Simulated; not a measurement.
# Yb2Bi2Au2, BLYP: a self-consistent calculation at fixed positions

Program: an electronic-structure code (development build), plane waves with its own PAW datasets. The cell is strained, with displaced atoms. It was generated, and needn't be a real material.

## Input

Lengths are in Å, energies in eV and positions fractional. Keys for the starting density, mixing and convergence are left out.

```yaml
crystal:
  lattice:
    - [-3.329572, 6.781415, 3.283815]
    - [3.37759, -0.061431, 3.454694]
    - [3.392728, 3.460569, -0.076568]
  atoms:
    - { symbol: Yb, position: [0.12652, 0.381054, 0.228809] }
    - { symbol: Yb, position: [0.627373, 0.873684, 0.244224] }
    - { symbol: Bi, position: [0.252852, 0.739775, 0.492722] }
    - { symbol: Bi, position: [0.73361, 0.230323, 0.507152] }
    - { symbol: Au, position: [0.020213, 0.01147, 0.004754] }
    - { symbol: Au, position: [0.502632, 0.512342, 0.977164] }
kpoints:
  mp_grid: { grid: [3, 4, 5], shift: [0.0, 0.5, 0.5] }
magnetization:
  spin_polarized: false
scf:
  occupations: { method: fermi_dirac, width: 0.0119 }
  lower_state_search: "off"
hamiltonian:
  pseudopotentials: { kind: paw }
  xc: blyp
basis:
  ecutwfc: 420
```

## Result

- Free energy: -78840.9736 eV per cell, -13140.1623 eV per atom (its zero depends on the PAW datasets)
- Energy extrapolated to zero smearing: -78840.9708 eV per cell
- Valence electrons: 116
- k-points at the start of the run: 30
- Spin: not polarised

Electrons near each atom are the smooth valence density's integral over a sphere (radii in Å: Yb 1.40, Bi 1.40, Au 1.40). The spheres may overlap, only waves up to 11 Å⁻¹ are summed, and the values aren't ionic charges.

| Atom | Electrons |
|---|---|
| Yb 1 | 22.22 |
| Yb 2 | 22.22 |
| Bi 3 | 13.02 |
| Bi 4 | 13.02 |
| Au 5 | 17.85 |
| Au 6 | 17.84 |

Long-wave Fourier components of the smooth valence density, as its integral over the cell times exp(-iG·r), in electrons:

| h k l | d, Å | Re | Im |
|---|---|---|---|
| 1 0 0 | 7.740 | -1.68 | -1.91 |
| 1 0 1 | 4.207 | 1.75 | -5.45 |
| 0 1 0 | 4.201 | 0.01 | 0.78 |
| 0 1 1 | 4.082 | -0.35 | -3.15 |
| 0 0 1 | 4.022 | 11.3 | -36.1 |
| 1 -1 0 | 3.998 | 8.14 | 38.9 |
| 1 1 1 | 3.907 | 5.93 | 32.1 |
| 2 0 0 | 3.870 | 7.07 | -42.9 |
| 1 1 0 | 3.447 | 8.34 | -0.40 |
| 2 0 1 | 3.438 | 8.25 | -2.83 |
| 1 -1 -1 | 3.373 | 8.52 | 0.58 |
| 1 0 -1 | 3.155 | 2.86 | -0.39 |
| 2 -1 0 | 3.134 | 0.66 | -2.10 |
| 2 1 1 | 3.095 | 0.20 | -3.62 |

This state isn't known to be the ground state.
